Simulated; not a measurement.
# CoMoS6, PBEsol +U with spin-orbit coupling: a self-consistent calculation at fixed positions

Program: an electronic-structure code (development build), plane waves with its own PAW datasets. The cell is a known structure type with other elements put in, then strained and with its atoms displaced. It was generated, and needn't be a real material.

## Input

Lengths are in Å, energies in eV and positions fractional. Keys for the starting density, mixing and convergence are left out.

```yaml
crystal:
  lattice:
    - [6.499131, -0.125227, -0.05362]
    - [-3.358015, 5.878369, -0.077936]
    - [-3.331436, 1.898068, 5.449046]
  atoms:
    - { symbol: Co, position: [0.015011, 0.015977, 0.99794], spin: 3, spin_axis: [-0.5, 0.28487, 0.81783] }
    - { symbol: Mo, position: [0.479695, 0.441835, 0.514363], spin: -2, spin_axis: [-0.5, 0.28487, 0.81783] }
    - { symbol: S, position: [0.184578, 0.236835, 0.272775] }
    - { symbol: S, position: [0.742441, 0.672845, 0.250641] }
    - { symbol: S, position: [0.307092, 0.846475, 0.195786] }
    - { symbol: S, position: [0.873442, 0.734402, 0.803149] }
    - { symbol: S, position: [0.256902, 0.397533, 0.725867] }
    - { symbol: S, position: [0.679712, 0.176196, 0.731488] }
kpoints:
  mp_grid: { grid: [4, 3, 4], shift: [0.0, 0.5, 0.5] }
magnetization:
  noncollinear: true
  spin_orbit: true
scf:
  occupations: { method: fermi_dirac }
hamiltonian:
  pseudopotentials: { kind: paw_fr }
  xc: pbesol
  hubbard:
    projectors: all-electron-ortho-atomic
    sites:
      - { species: Co, l: d, u: 2.8, j: 0.51 }
      - { species: Mo, l: d, u: 4.66, j: 0.73 }
basis:
  ecutwfc: 420
```

## Result

- Free energy: -15291.9592 eV per cell, -1911.4949 eV per atom (its zero depends on the PAW datasets)
- Energy extrapolated to zero smearing: -15291.8276 eV per cell
- Valence electrons: 67
- k-points at the start of the run: 48
- Spin: spinor wavefunctions
- Total spin moment of the cell: about (-0.9, -0.7, 0.4) μB

Electrons near each atom are the smooth valence density's integral over a sphere (radii in Å: Co 1.39, Mo 1.40, S 1.32). The spheres may overlap, only waves up to 11 Å⁻¹ are summed, and the values aren't ionic charges. The spin moments are the program's own, under a smooth weight round each atom that overlaps its neighbours', so an atom can show some of a neighbour's spin and they needn't add up to the total.

| Atom | Electrons | Spin moment (x, y, z), μB |
|---|---|---|
| Co 1 | 16.57 | -1.43, -0.99, 0.45 |
| Mo 2 | 12.87 | -0.49, -0.32, 0.14 |
| S 3 | 5.38 | 0.11, 0.07, -0.03 |
| S 4 | 5.04 | 0.25, 0.16, -0.06 |
| S 5 | 5.02 | 0.02, 0.00, 0.00 |
| S 6 | 4.98 | 0.12, 0.07, -0.02 |
| S 7 | 5.13 | 0.16, 0.10, -0.04 |
| S 8 | 5.26 | 0.16, 0.10, -0.04 |

Eigenvalues of the Hubbard occupation matrices (spin and orbital together):

- Co 1 3d: 0.20 0.27 0.41 0.86 0.94 0.95 0.97 0.98 0.98 0.99
- Mo 2 4d: 0.34 0.36 0.39 0.46 0.48 0.52 0.54 0.57 0.61 0.68

Long-wave Fourier components of the smooth valence density, as its integral over the cell times exp(-iG·r), in electrons:

| h k l | d, Å | Re | Im |
|---|---|---|---|
| 0 1 0 | 5.540 | 3.28 | -4.65 |
| 0 0 1 | 5.454 | 5.09 | 1.22 |
| 1 -1 -1 | 5.432 | 4.78 | 2.45 |
| 1 0 0 | 5.228 | 5.01 | -3.90 |
| 1 -1 0 | 4.718 | 29.8 | -3.83 |
| 1 0 -1 | 4.682 | 30.9 | 0.41 |
| 0 1 1 | 4.655 | 30.7 | 3.13 |
| 0 1 -1 | 3.405 | 17.7 | 7.00 |
| 1 -2 -1 | 3.384 | 11.7 | -1.65 |
| 1 -1 -2 | 3.331 | 16.4 | -4.36 |
| 1 1 0 | 3.272 | 14.5 | 2.85 |
| 1 0 1 | 3.248 | 17.4 | 0.06 |
| 2 -1 -1 | 3.248 | 13.4 | -2.46 |
| 1 -2 0 | 2.906 | -3.42 | 3.93 |

This state isn't known to be the ground state.
